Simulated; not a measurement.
# Ba2Os2Sb2F2, PBE with spin-orbit coupling: a self-consistent calculation at fixed positions

Program: an electronic-structure code (development build), plane waves with its own PAW datasets. The cell is a known structure type with other elements put in, at an estimated volume. It was generated, and needn't be a real material.

## Input

Lengths are in Å, energies in eV and positions fractional. Keys for the starting density, mixing and convergence are left out.

```yaml
crystal:
  lattice:
    - [4.337185, 0.0, 0.0]
    - [0.0, 4.337185, 0.0]
    - [0.0, 0.0, 9.863111]
  atoms:
    - { symbol: Ba, position: [0.25, 0.25, 0.33343] }
    - { symbol: Ba, position: [0.75, 0.75, 0.66657] }
    - { symbol: Os, position: [0.25, 0.75, 0.0], spin: 2, spin_axis: [0.0, 0.0, 1.0] }
    - { symbol: Os, position: [0.75, 0.25, 0.0], spin: 2, spin_axis: [0.0, 0.0, 1.0] }
    - { symbol: Sb, position: [0.75, 0.75, 0.1444] }
    - { symbol: Sb, position: [0.25, 0.25, 0.8556] }
    - { symbol: F, position: [0.25, 0.75, 0.5] }
    - { symbol: F, position: [0.75, 0.25, 0.5] }
kpoints:
  mp_grid: { grid: [4, 4, 2], shift: [0.0, 0.0, 0.0] }
magnetization:
  noncollinear: true
  spin_orbit: true
scf:
  occupations: { method: fermi_dirac }
hamiltonian:
  pseudopotentials: { kind: paw_fr }
  xc: pbe
basis:
  ecutwfc: 420
```

## Result

- Free energy: -49333.1762 eV per cell, -6166.6470 eV per atom (its zero depends on the PAW datasets)
- Energy extrapolated to zero smearing: -49333.1401 eV per cell
- Valence electrons: 96
- k-points at the start of the run: 12
- Spin: spinor wavefunctions, with every site's spin moment under 0.01 μB

Electrons near each atom are the smooth valence density's integral over a sphere (radii in Å: Ba 1.40, Os 1.40, Sb 1.40, F 0.96). The spheres may overlap, only waves up to 11 Å⁻¹ are summed, and the values aren't ionic charges.

| Atom | Electrons |
|---|---|
| Ba 1 | 7.35 |
| Ba 2 | 7.35 |
| Os 3 | 14.91 |
| Os 4 | 14.91 |
| Sb 5 | 13.50 |
| Sb 6 | 13.50 |
| F 7 | 6.69 |
| F 8 | 6.69 |

Long-wave Fourier components of the smooth valence density, as its integral over the cell times exp(-iG·r), in electrons:

| h k l | d, Å | Re | Im |
|---|---|---|---|
| 0 0 1 | 9.863 | 25.1 | 0.00 |
| 0 0 2 | 4.932 | 26.5 | 0.00 |
| 0 1 1 | 3.970 | 8.13 | 0.00 |
| 0 1 -1 | 3.970 | -8.13 | 0.00 |
| 1 0 1 | 3.970 | 8.13 | 0.00 |
| 1 0 -1 | 3.970 | -8.13 | 0.00 |
| 0 0 3 | 3.288 | -1.40 | 0.00 |
| 0 1 2 | 3.257 | 25.1 | 0.00 |
| 0 1 -2 | 3.257 | -25.1 | 0.00 |
| 1 0 2 | 3.257 | 25.1 | 0.00 |
| 1 0 -2 | 3.257 | -25.1 | 0.00 |
| 1 1 0 | 3.067 | 4.48 | 0.00 |
| 1 -1 0 | 3.067 | -4.48 | 0.00 |
| 1 1 1 | 2.929 | -0.60 | 0.00 |

This state isn't known to be the ground state.
